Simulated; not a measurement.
# BiAgCs2Br6, a composed functional: a self-consistent calculation at fixed positions

Program: an electronic-structure code (development build), plane waves with its own PAW datasets. The cell is strained, with displaced atoms. It was generated, and needn't be a real material.

## Input

Lengths are in Å, energies in eV and positions fractional. Keys for the starting density, mixing and convergence are left out.

```yaml
crystal:
  lattice:
    - [0.035297, 5.793669, 5.614613]
    - [5.663425, 0.023752, 5.626158]
    - [5.768823, 5.910612, -0.081645]
  atoms:
    - { symbol: Bi, position: [0.975254, 0.034633, 0.010013] }
    - { symbol: Ag, position: [0.484813, 0.463885, 0.514979] }
    - { symbol: Cs, position: [0.285153, 0.257016, 0.233147] }
    - { symbol: Cs, position: [0.796101, 0.78429, 0.715084] }
    - { symbol: Br, position: [0.246778, 0.74543, 0.257795] }
    - { symbol: Br, position: [0.244051, 0.75885, 0.753171] }
    - { symbol: Br, position: [0.742823, 0.249721, 0.785375] }
    - { symbol: Br, position: [0.720324, 0.227478, 0.279241] }
    - { symbol: Br, position: [0.255297, 0.234642, 0.718734] }
    - { symbol: Br, position: [0.7416, 0.74797, 0.28293] }
kpoints:
  mp_grid: { grid: [3, 3, 3], shift: [0.0, 0.5, 0.5] }
magnetization:
  spin_polarized: false
scf:
  occupations: { method: fermi_dirac, width: 0.0865 }
  lower_state_search: "off"
hamiltonian:
  pseudopotentials: { kind: paw }
  xc: { exchange: { rpw86: 0.47, slater: 0.53 }, correlation: pbe }
basis:
  ecutwfc: 420
```

## Result

- Free energy: -47280.3213 eV per cell, -4728.0321 eV per atom (its zero depends on the PAW datasets)
- Energy extrapolated to zero smearing: -47280.3213 eV per cell
- Valence electrons: 94
- k-points at the start of the run: 14
- Spin: not polarised

Electrons near each atom are the smooth valence density's integral over a sphere (radii in Å: Bi 1.40, Ag 1.40, Cs 1.40, Br 1.40). The spheres may overlap, only waves up to 11 Å⁻¹ are summed, and the values aren't ionic charges.

| Atom | Electrons |
|---|---|
| Bi 1 | 12.64 |
| Ag 2 | 17.87 |
| Cs 3 | 6.65 |
| Cs 4 | 6.65 |
| Br 5 | 6.01 |
| Br 6 | 5.99 |
| Br 7 | 6.05 |
| Br 8 | 6.10 |
| Br 9 | 6.08 |
| Br 10 | 5.99 |

Long-wave Fourier components of the smooth valence density, as its integral over the cell times exp(-iG·r), in electrons:

| h k l | d, Å | Re | Im |
|---|---|---|---|
| 0 0 1 | 6.735 | -7.64 | 0.63 |
| 1 1 1 | 6.607 | -0.61 | -5.07 |
| 0 1 0 | 6.572 | -1.79 | -6.40 |
| 1 0 0 | 6.557 | -5.74 | -0.03 |
| 1 0 1 | 5.838 | 27.2 | 3.65 |
| 0 1 1 | 5.697 | 26.1 | -1.66 |
| 1 1 0 | 5.660 | 26.9 | 10.8 |
| 1 1 2 | 4.128 | 25.2 | 2.35 |
| 0 1 -1 | 4.097 | 24.4 | -0.16 |
| 1 0 -1 | 4.040 | 24.5 | 0.66 |
| 2 1 1 | 4.032 | 23.6 | 2.05 |
| 1 -1 0 | 4.029 | 24.6 | -0.62 |
| 1 2 1 | 3.991 | 23.1 | -2.33 |
| 1 0 2 | 3.546 | -8.65 | 1.98 |

This state isn't known to be the ground state.
